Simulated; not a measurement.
# S, B3LYP: a self-consistent calculation at fixed positions

Program: an electronic-structure code (development build), plane waves with its own PAW datasets. The system is an isolated atom, molecule or cluster in a periodic box.

## Input

Lengths are in Å, energies in eV and positions fractional. Keys for the starting density, mixing and convergence are left out.

```yaml
crystal:
  lattice:
    - [10.572506, 0.0, 0.0]
    - [0.0, 10.248608, 0.0]
    - [0.0, 0.0, 10.922115]
  atoms:
    - { symbol: S, position: [0.5, 0.5, 0.5], spin: 2.0 }
kpoints:
  mp_grid: { grid: [1, 1, 1], shift: [0, 0, 0] }
magnetization:
  spin_polarized: true
scf:
  occupations: { method: fermi_dirac }
hamiltonian:
  pseudopotentials: { kind: paw }
  xc: b3lyp
basis:
  ecutwfc: 420
```

## Result

- Free energy: -904.2451 eV per cell, -904.2451 eV per atom (its zero depends on the PAW datasets)
- Energy extrapolated to zero smearing: -904.2450 eV per cell
- Valence electrons: 6
- k-points at the start of the run: 1
- Spin: collinear
- Total spin moment of the cell: about 2.0 μB

Electrons near each atom are the smooth valence density's integral over a sphere (radii in Å: S 1.32). The spheres may overlap, only waves up to 11 Å⁻¹ are summed, and the values aren't ionic charges. The spin moments are the program's own, from other spheres that don't overlap.

| Atom | Electrons | Spin moment, μB |
|---|---|---|
| S 1 | 4.70 | 2.00 |

Long-wave Fourier components of the smooth valence density, as its integral over the cell times exp(-iG·r), in electrons:

| h k l | d, Å | Re | Im |
|---|---|---|---|
| 0 0 1 | 10.922 | -5.57 | 0.00 |
| 1 0 0 | 10.572 | -5.57 | 0.00 |
| 0 1 0 | 10.249 | -5.58 | 0.00 |
| 1 0 1 | 7.596 | 5.09 | 0.00 |
| 1 0 -1 | 7.596 | 5.26 | 0.00 |
| 0 1 1 | 7.474 | 5.18 | 0.00 |
| 0 1 -1 | 7.474 | 5.18 | 0.00 |
| 1 1 0 | 7.359 | 5.18 | 0.00 |
| 1 -1 0 | 7.359 | 5.18 | 0.00 |
| 1 1 1 | 6.103 | -4.74 | 0.00 |
| 1 1 -1 | 6.103 | -4.89 | 0.00 |
| 1 -1 1 | 6.103 | -4.74 | 0.00 |
| 1 -1 -1 | 6.103 | -4.89 | 0.00 |
| 0 0 2 | 5.461 | 4.48 | 0.00 |

This state isn't known to be the ground state.
